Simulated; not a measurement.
# S2KCr, a composed functional: a self-consistent calculation at fixed positions

Program: an electronic-structure code (development build), plane waves with its own PAW datasets. The cell matches entry 1538538 of the Crystallography Open Database, at 1.020 times its volume per atom.

## Input

Lengths are in Å, energies in eV and positions fractional. Keys for the starting density, mixing and convergence are left out.

```yaml
crystal:
  lattice:
    - [3.642521, 0.0, 0.0]
    - [-1.821261, 3.154516, 0.0]
    - [0.0, -2.103007, 7.101134]
  atoms:
    - { symbol: S, position: [0.276, 0.552, 0.828], spin: 0.0 }
    - { symbol: S, position: [0.724, 0.448, 0.172], spin: 0.0 }
    - { symbol: K, position: [0.5, 0.0, 0.5], spin: 0.0 }
    - { symbol: Cr, position: [0.0, 0.0, 0.0], spin: 3.0 }
kpoints:
  mp_grid: { grid: [4, 4, 2], shift: [0, 0, 0] }
magnetization:
  spin_polarized: true
scf:
  occupations: { method: gaussian, width: 0.2744 }
hamiltonian:
  pseudopotentials: { kind: paw }
  xc:
    exchange: pbe
    correlation: pbe
    exx: [{ coeff: 0.353, omega: 1.027 }, { coeff: 0.076 }]
basis:
  ecutwfc: 420
```

## Result

The hybrid ran on the mesh above. Its free energy and density were then corrected to a 6×6×3 mesh, by adding the change that a PBE run showed between the two meshes.

- Free energy: -6725.3274 eV per cell, -1681.3318 eV per atom (its zero depends on the PAW datasets)
- Valence electrons: 35
- k-points at the start of the run: 14
- Spin: collinear
- Total spin moment of the cell: about 3.0 μB

Electrons near each atom are the smooth valence density's integral over a sphere (radii in Å: S 1.32, K 1.40, Cr 1.40). The spheres may overlap, only waves up to 11 Å⁻¹ are summed, and the values aren't ionic charges. The spin moments are the program's own, from other spheres that don't overlap.

| Atom | Electrons | Spin moment, μB |
|---|---|---|
| S 1 | 5.45 | -0.09 |
| S 2 | 5.45 | -0.09 |
| K 3 | 7.88 | 0.00 |
| Cr 4 | 13.29 | 2.88 |

Long-wave Fourier components of the smooth valence density, as its integral over the cell times exp(-iG·r), in electrons:

| h k l | d, Å | Re | Im |
|---|---|---|---|
| 0 0 1 | 7.101 | 9.94 | 0.00 |
| 0 0 2 | 3.551 | 12.1 | 0.00 |
| 0 1 -1 | 3.120 | 3.39 | 0.00 |
| 1 0 0 | 3.120 | 3.39 | 0.00 |
| 1 -1 0 | 3.120 | 3.39 | 0.00 |
| 0 1 0 | 3.025 | 9.30 | 0.00 |
| 1 0 -1 | 3.025 | 9.30 | 0.00 |
| 1 -1 1 | 3.025 | 9.30 | 0.00 |
| 0 1 -2 | 2.714 | 16.8 | 0.00 |
| 1 -1 -1 | 2.714 | 16.8 | 0.00 |
| 1 0 1 | 2.714 | 16.8 | 0.00 |
| 0 1 1 | 2.535 | 1.33 | 0.00 |
| 1 0 -2 | 2.535 | 1.33 | 0.00 |
| 1 -1 2 | 2.535 | 1.33 | 0.00 |

This state isn't known to be the ground state.
